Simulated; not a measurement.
# PtCl2, r2SCAN: a self-consistent calculation at fixed positions

Program: an electronic-structure code (development build), plane waves with its own PAW datasets. The cell is a known structure type with other elements put in, at an estimated volume. It was generated, and needn't be a real material.

## Input

Lengths are in Å, energies in eV and positions fractional. Keys for the starting density, mixing and convergence are left out.

```yaml
crystal:
  lattice:
    - [1.05634, -3.517628, 0.0]
    - [0.0, 1.917419, -3.132587]
    - [6.385039, 0.0, 0.0]
  atoms:
    - { symbol: Pt, position: [0.0, 0.0, 0.0] }
    - { symbol: Cl, position: [0.5, 0.75, 0.75] }
    - { symbol: Cl, position: [0.5, 0.25, 0.25] }
kpoints:
  mp_grid: { grid: [6, 6, 3], shift: [0.5, 0.0, 0.0] }
magnetization:
  spin_polarized: false
scf:
  occupations: { method: fermi_dirac, width: 0.0952 }
  lower_state_search: "off"
hamiltonian:
  pseudopotentials: { kind: paw }
  xc: r2scan
basis:
  ecutwfc: 500
```

## Result

- Free energy: -14703.9514 eV per cell, -4901.3171 eV per atom (its zero depends on the PAW datasets)
- Energy extrapolated to zero smearing: -14703.8597 eV per cell
- Valence electrons: 32
- k-points at the start of the run: 33
- Spin: not polarised

Electrons near each atom are the smooth valence density's integral over a sphere (radii in Å: Pt 1.40, Cl 1.28). The spheres may overlap, only waves up to 11 Å⁻¹ are summed, and the values aren't ionic charges.

| Atom | Electrons |
|---|---|
| Pt 1 | 16.64 |
| Cl 2 | 6.15 |
| Cl 3 | 6.15 |

Long-wave Fourier components of the smooth valence density, as its integral over the cell times exp(-iG·r), in electrons:

| h k l | d, Å | Re | Im |
|---|---|---|---|
| 0 0 1 | 6.023 | 15.6 | 0.00 |
| 1 0 1 | 3.133 | 11.2 | 0.00 |
| 1 -1 0 | 3.133 | 11.2 | 0.00 |
| 0 1 0 | 3.133 | 11.2 | 0.00 |
| 0 0 2 | 3.011 | 3.96 | 0.00 |
| 0 1 1 | 3.000 | 3.95 | 0.00 |
| 1 0 0 | 3.000 | 3.95 | 0.00 |
| 1 -1 1 | 3.000 | 3.95 | 0.00 |
| 0 1 -1 | 2.601 | 14.8 | 0.00 |
| 1 0 2 | 2.601 | 14.8 | 0.00 |
| 1 -1 -1 | 2.601 | 14.8 | 0.00 |
| 0 1 2 | 2.388 | 8.42 | 0.00 |
| 1 0 -1 | 2.388 | 8.42 | 0.00 |
| 1 -1 2 | 2.388 | 8.42 | 0.00 |

This state isn't known to be the ground state.
